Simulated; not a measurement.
# Ba3In2Br2O5, a composed functional: a self-consistent calculation at fixed positions

Program: an electronic-structure code (development build), plane waves with its own PAW datasets. The cell is a known structure type with other elements put in, at an estimated volume, with no exact symmetry. It was generated, and needn't be a real material.

## Input

Lengths are in Å, energies in eV and positions fractional. Keys for the starting density, mixing and convergence are left out.

```yaml
crystal:
  lattice:
    - [-0.09921923, 4.02002697, -0.03335786]
    - [4.26343486, -0.09921923, 0.0074316]
    - [2.05952839, 2.06176192, -12.78767546]
  atoms:
    - { symbol: Ba, position: [0.469928, 0.496595, 0.003088] }
    - { symbol: Ba, position: [0.344346, 0.330406, 0.309882] }
    - { symbol: Ba, position: [0.647502, 0.635455, 0.697262] }
    - { symbol: In, position: [0.078163, 0.084779, 0.838747] }
    - { symbol: In, position: [0.934188, 0.935104, 0.151852] }
    - { symbol: Br, position: [0.227804, 0.207611, 0.583759] }
    - { symbol: Br, position: [0.786834, 0.786176, 0.413713] }
    - { symbol: O, position: [0.615192, 0.077003, 0.822105] }
    - { symbol: O, position: [0.134616, 0.579994, 0.819491] }
    - { symbol: O, position: [0.407058, 0.925192, 0.171737] }
    - { symbol: O, position: [0.900644, 0.420396, 0.178524] }
    - { symbol: O, position: [0.989919, 0.986942, 0.999424] }
kpoints:
  mp_grid: { grid: [5, 4, 2], shift: [0.5, 0.5, 0.5] }
magnetization:
  spin_polarized: false
scf:
  occupations: { method: fermi_dirac, width: 0.0119 }
  lower_state_search: "off"
hamiltonian:
  pseudopotentials: { kind: paw }
  xc: { exchange: { rpw86: 0.59, slater: 0.41 }, correlation: lyp }
basis:
  ecutwfc: 420
```

## Result

- Free energy: -37059.0236 eV per cell, -3088.2520 eV per atom (its zero depends on the PAW datasets)
- Energy extrapolated to zero smearing: -37059.0236 eV per cell
- Valence electrons: 100
- k-points at the start of the run: 20
- Spin: not polarised

Electrons near each atom are the smooth valence density's integral over a sphere (radii in Å: Ba 1.40, In 1.40, Br 1.40, O 0.95). The spheres may overlap, only waves up to 11 Å⁻¹ are summed, and the values aren't ionic charges.

| Atom | Electrons |
|---|---|
| Ba 1 | 7.36 |
| Ba 2 | 7.44 |
| Ba 3 | 7.49 |
| In 4 | 12.01 |
| In 5 | 12.07 |
| Br 6 | 6.14 |
| Br 7 | 6.15 |
| O 8 | 5.75 |
| O 9 | 5.71 |
| O 10 | 5.73 |
| O 11 | 5.68 |
| O 12 | 5.75 |

Long-wave Fourier components of the smooth valence density, as its integral over the cell times exp(-iG·r), in electrons:

| h k l | d, Å | Re | Im |
|---|---|---|---|
| 0 0 1 | 12.773 | 21.6 | 0.43 |
| 0 0 2 | 6.387 | -15.2 | -0.54 |
| 0 0 3 | 4.258 | -18.5 | -3.37 |
| 0 1 0 | 4.204 | 12.5 | -1.40 |
| 0 1 1 | 4.200 | 12.5 | -0.50 |
| 1 0 1 | 3.977 | 13.1 | -1.35 |
| 1 0 0 | 3.958 | 11.5 | -1.76 |
| 0 1 -1 | 3.814 | 6.59 | 1.19 |
| 0 1 2 | 3.805 | 5.47 | 0.91 |
| 1 0 2 | 3.655 | 4.73 | -0.37 |
| 1 0 -1 | 3.610 | 5.63 | 0.07 |
| 0 1 -2 | 3.276 | -5.14 | 1.78 |
| 0 1 3 | 3.267 | -5.86 | 0.22 |
| 0 0 4 | 3.193 | -9.61 | -2.01 |

This state isn't known to be the ground state.
